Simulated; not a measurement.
# Ag2Zr2Rb2S6, a composed functional: a self-consistent calculation at fixed positions

Program: an electronic-structure code (development build), plane waves with its own PAW datasets. The cell is a known structure type with other elements put in, then strained and with its atoms displaced. It was generated, and needn't be a real material.

## Input

Lengths are in Å, energies in eV and positions fractional. Keys for the starting density, mixing and convergence are left out.

```yaml
crystal:
  lattice:
    - [4.179907, -0.006402, 0.022754]
    - [2.101302, -7.381773, -0.033989]
    - [-0.058333, -0.065602, -10.202405]
  atoms:
    - { symbol: Ag, position: [0.454145, 0.092397, 0.248659] }
    - { symbol: Ag, position: [0.511131, 0.899758, 0.736454] }
    - { symbol: Zr, position: [0.985666, 0.015667, 0.509415] }
    - { symbol: Zr, position: [0.003416, 0.986719, 0.008525] }
    - { symbol: Rb, position: [0.745363, 0.496276, 0.263514] }
    - { symbol: Rb, position: [0.240074, 0.460701, 0.741454] }
    - { symbol: S, position: [0.033822, 0.877951, 0.246547] }
    - { symbol: S, position: [0.928195, 0.119841, 0.742768] }
    - { symbol: S, position: [0.38304, 0.243072, 0.457486] }
    - { symbol: S, position: [0.61571, 0.748029, 0.96096] }
    - { symbol: S, position: [0.637861, 0.746568, 0.528603] }
    - { symbol: S, position: [0.377195, 0.250238, 0.033096] }
kpoints:
  mp_grid: { grid: [5, 3, 2], shift: [0.5, 0.0, 0.0] }
magnetization:
  spin_polarized: false
scf:
  occupations: { method: cold, width: 0.053 }
  lower_state_search: "off"
hamiltonian:
  pseudopotentials: { kind: paw }
  xc:
    exchange: { pbe: { weight: 1.0, kappa: 1.079, mu: 0.2586 } }
    correlation: pbe
basis:
  ecutwfc: 420
```

## Result

- Free energy: -35748.9202 eV per cell, -2979.0767 eV per atom (its zero depends on the PAW datasets)
- Energy extrapolated to zero smearing: -35748.9202 eV per cell
- Valence electrons: 116
- k-points at the start of the run: 16
- Spin: not polarised

Electrons near each atom are the smooth valence density's integral over a sphere (radii in Å: Ag 1.40, Zr 1.40, Rb 1.40, S 1.32). The spheres may overlap, only waves up to 11 Å⁻¹ are summed, and the values aren't ionic charges.

| Atom | Electrons |
|---|---|
| Ag 1 | 18.18 |
| Ag 2 | 18.13 |
| Zr 3 | 9.72 |
| Zr 4 | 9.66 |
| Rb 5 | 7.46 |
| Rb 6 | 7.47 |
| S 7 | 5.36 |
| S 8 | 5.39 |
| S 9 | 5.38 |
| S 10 | 5.28 |
| S 11 | 5.29 |
| S 12 | 5.28 |

Long-wave Fourier components of the smooth valence density, as its integral over the cell times exp(-iG·r), in electrons:

| h k l | d, Å | Re | Im |
|---|---|---|---|
| 0 0 1 | 10.201 | -2.65 | -0.27 |
| 0 1 0 | 7.378 | 42.1 | -1.40 |
| 0 1 1 | 6.014 | -15.5 | 0.63 |
| 0 1 -1 | 5.943 | 14.8 | 1.28 |
| 0 0 2 | 5.101 | -20.2 | -4.31 |
| 0 1 2 | 4.221 | -2.78 | -3.73 |
| 0 1 -2 | 4.171 | -4.89 | 5.85 |
| 1 1 0 | 4.025 | -17.2 | -2.54 |
| 1 0 0 | 4.018 | -17.8 | -1.58 |
| 1 0 -1 | 3.757 | -0.04 | -1.61 |
| 1 1 -1 | 3.753 | -5.60 | 0.94 |
| 1 1 1 | 3.735 | 8.03 | 1.50 |
| 1 0 1 | 3.721 | 1.59 | -1.78 |
| 0 2 0 | 3.689 | 19.9 | 2.46 |

This state isn't known to be the ground state.
